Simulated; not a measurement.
# Co2W2O8, PBE +U: a self-consistent calculation at fixed positions

Program: an electronic-structure code (development build), plane waves with its own PAW datasets. The cell is a known structure type with other elements put in, at an estimated volume. It was generated, and needn't be a real material.

## Input

Lengths are in Å, energies in eV and positions fractional. Keys for the starting density, mixing and convergence are left out.

```yaml
crystal:
  lattice:
    - [4.47588254, 2.81562604, 0.0]
    - [4.47588254, -2.81562604, 0.0]
    - [0.17910476, 0.0, -4.47871577]
  atoms:
    - { symbol: Co, position: [0.259, 0.259, 0.5142] }
    - { symbol: Co, position: [0.741, 0.741, 0.4858] }
    - { symbol: W, position: [0.7716, 0.2284, 0.0] }
    - { symbol: W, position: [0.2284, 0.7716, 0.0] }
    - { symbol: O, position: [0.3953, 0.9055, 0.6988] }
    - { symbol: O, position: [0.0945, 0.6047, 0.3012] }
    - { symbol: O, position: [0.6047, 0.0945, 0.3012] }
    - { symbol: O, position: [0.9055, 0.3953, 0.6988] }
    - { symbol: O, position: [0.1141, 0.1141, 0.2209] }
    - { symbol: O, position: [0.8859, 0.8859, 0.7791] }
    - { symbol: O, position: [0.4023, 0.4023, 0.8025] }
    - { symbol: O, position: [0.5977, 0.5977, 0.1975] }
kpoints:
  mp_grid: { grid: [4, 4, 4], shift: [0.5, 0.5, 0.5] }
magnetization:
  spin_polarized: true
scf:
  occupations: { method: fermi_dirac }
hamiltonian:
  pseudopotentials: { kind: paw }
  xc: pbe
  hubbard:
    projectors: all-electron-ortho-atomic
    sites:
      - { species: Co, l: d, u_eff: 6.1 }
      - { species: W, l: d, u_eff: 3.19 }
basis:
  ecutwfc: 420
```

## Result

- Free energy: -35546.9349 eV per cell, -2962.2446 eV per atom (its zero depends on the PAW datasets)
- Energy extrapolated to zero smearing: -35546.9340 eV per cell
- Valence electrons: 110
- k-points at the start of the run: 20
- Spin: collinear, with every site's spin moment under 0.01 μB

Electrons near each atom are the smooth valence density's integral over a sphere (radii in Å: Co 1.39, W 1.40, O 0.95). The spheres may overlap, only waves up to 11 Å⁻¹ are summed, and the values aren't ionic charges.

| Atom | Electrons |
|---|---|
| Co 1 | 18.16 |
| Co 2 | 18.16 |
| W 3 | 13.65 |
| W 4 | 13.65 |
| O 5 | 5.86 |
| O 6 | 5.86 |
| O 7 | 5.86 |
| O 8 | 5.86 |
| O 9 | 5.86 |
| O 10 | 5.86 |
| O 11 | 5.85 |
| O 12 | 5.85 |

Long-wave Fourier components of the smooth valence density, as its integral over the cell times exp(-iG·r), in electrons:

| h k l | d, Å | Re | Im |
|---|---|---|---|
| 0 1 0 | 4.766 | 0.85 | 0.00 |
| 1 0 0 | 4.766 | 0.85 | 0.00 |
| 0 0 1 | 4.479 | -10.2 | 0.00 |
| 1 1 0 | 4.472 | -10.4 | 0.00 |
| 0 1 1 | 3.299 | 4.19 | 0.00 |
| 1 0 1 | 3.299 | 4.19 | 0.00 |
| 1 1 1 | 3.230 | 43.0 | 0.00 |
| 0 1 -1 | 3.229 | 0.47 | 0.00 |
| 1 0 -1 | 3.229 | 0.47 | 0.00 |
| 1 1 -1 | 3.103 | 43.6 | 0.00 |
| 1 -1 0 | 2.816 | 11.3 | 0.00 |
| 1 2 0 | 2.635 | 2.90 | 0.00 |
| 2 1 0 | 2.635 | 2.90 | 0.00 |
| 1 -1 1 | 2.384 | -23.4 | 0.00 |

This state isn't known to be the ground state.
